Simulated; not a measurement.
# Cl6TlCs3, HSE06: a self-consistent calculation at fixed positions

Program: an electronic-structure code (development build), plane waves with its own PAW datasets. The cell is a known structure type with other elements put in, at an estimated volume. It was generated, and needn't be a real material.

## Input

Lengths are in Å, energies in eV and positions fractional. Keys for the starting density, mixing and convergence are left out.

```yaml
crystal:
  lattice:
    - [0.0, 7.682093, 0.0]
    - [7.682093, 0.0, 0.0]
    - [3.841046, 3.841046, -5.453268]
  atoms:
    - { symbol: Cl, position: [0.0, 0.29, 0.0] }
    - { symbol: Cl, position: [0.29, 0.0, 0.0] }
    - { symbol: Cl, position: [0.0, 0.71, 0.0] }
    - { symbol: Cl, position: [0.71, 0.0, 0.0] }
    - { symbol: Tl, position: [0.0, 0.0, 0.0] }
    - { symbol: Cl, position: [0.21, 0.21, 0.58] }
    - { symbol: Cl, position: [0.79, 0.79, 0.42] }
    - { symbol: Cs, position: [0.5, 0.5, 0.0] }
    - { symbol: Cs, position: [0.75, 0.25, 0.5] }
    - { symbol: Cs, position: [0.25, 0.75, 0.5] }
kpoints:
  mp_grid: { grid: [2, 2, 2], shift: [0, 0, 0] }
magnetization:
  spin_polarized: false
scf:
  occupations: { method: fermi_dirac }
hamiltonian:
  pseudopotentials: { kind: paw }
  xc: hse06
total_charge: 2
basis:
  ecutwfc: 420
```

## Result

The hybrid ran on the mesh above. Its free energy and density were then corrected to a 3×3×4 mesh, by adding the change that a PBE run showed between the two meshes.

- Free energy: -34971.3435 eV per cell, -3497.1344 eV per atom (its zero depends on the PAW datasets)
- Valence electrons: 80
- k-points at the start of the run: 4
- Spin: not polarised

Electrons near each atom are the smooth valence density's integral over a sphere (radii in Å: Cl 1.28, Tl 1.40, Cs 1.40). The spheres may overlap, only waves up to 11 Å⁻¹ are summed, and the values aren't ionic charges.

| Atom | Electrons |
|---|---|
| Cl 1 | 6.29 |
| Cl 2 | 6.29 |
| Cl 3 | 6.29 |
| Cl 4 | 6.29 |
| Tl 5 | 12.12 |
| Cl 6 | 6.25 |
| Cl 7 | 6.25 |
| Cs 8 | 6.65 |
| Cs 9 | 6.68 |
| Cs 10 | 6.68 |

Long-wave Fourier components of the smooth valence density, as its integral over the cell times exp(-iG·r), in electrons:

| h k l | d, Å | Re | Im |
|---|---|---|---|
| 0 1 0 | 6.280 | 16.1 | 0.00 |
| 1 0 0 | 6.280 | 16.1 | 0.00 |
| 0 1 1 | 6.280 | 16.1 | 0.00 |
| 1 0 1 | 6.280 | 16.1 | 0.00 |
| 0 0 1 | 5.453 | 16.6 | 0.00 |
| 1 1 1 | 5.432 | 9.71 | 0.00 |
| 1 -1 0 | 5.432 | 9.71 | 0.00 |
| 1 1 0 | 3.849 | 9.18 | 0.00 |
| 1 -1 1 | 3.849 | 9.18 | 0.00 |
| 1 -1 -1 | 3.849 | 9.18 | 0.00 |
| 1 1 2 | 3.849 | 9.18 | 0.00 |
| 0 2 1 | 3.841 | 31.9 | 0.00 |
| 2 0 1 | 3.841 | 31.9 | 0.00 |
| 0 1 -1 | 3.286 | 4.21 | 0.00 |

This state isn't known to be the ground state.
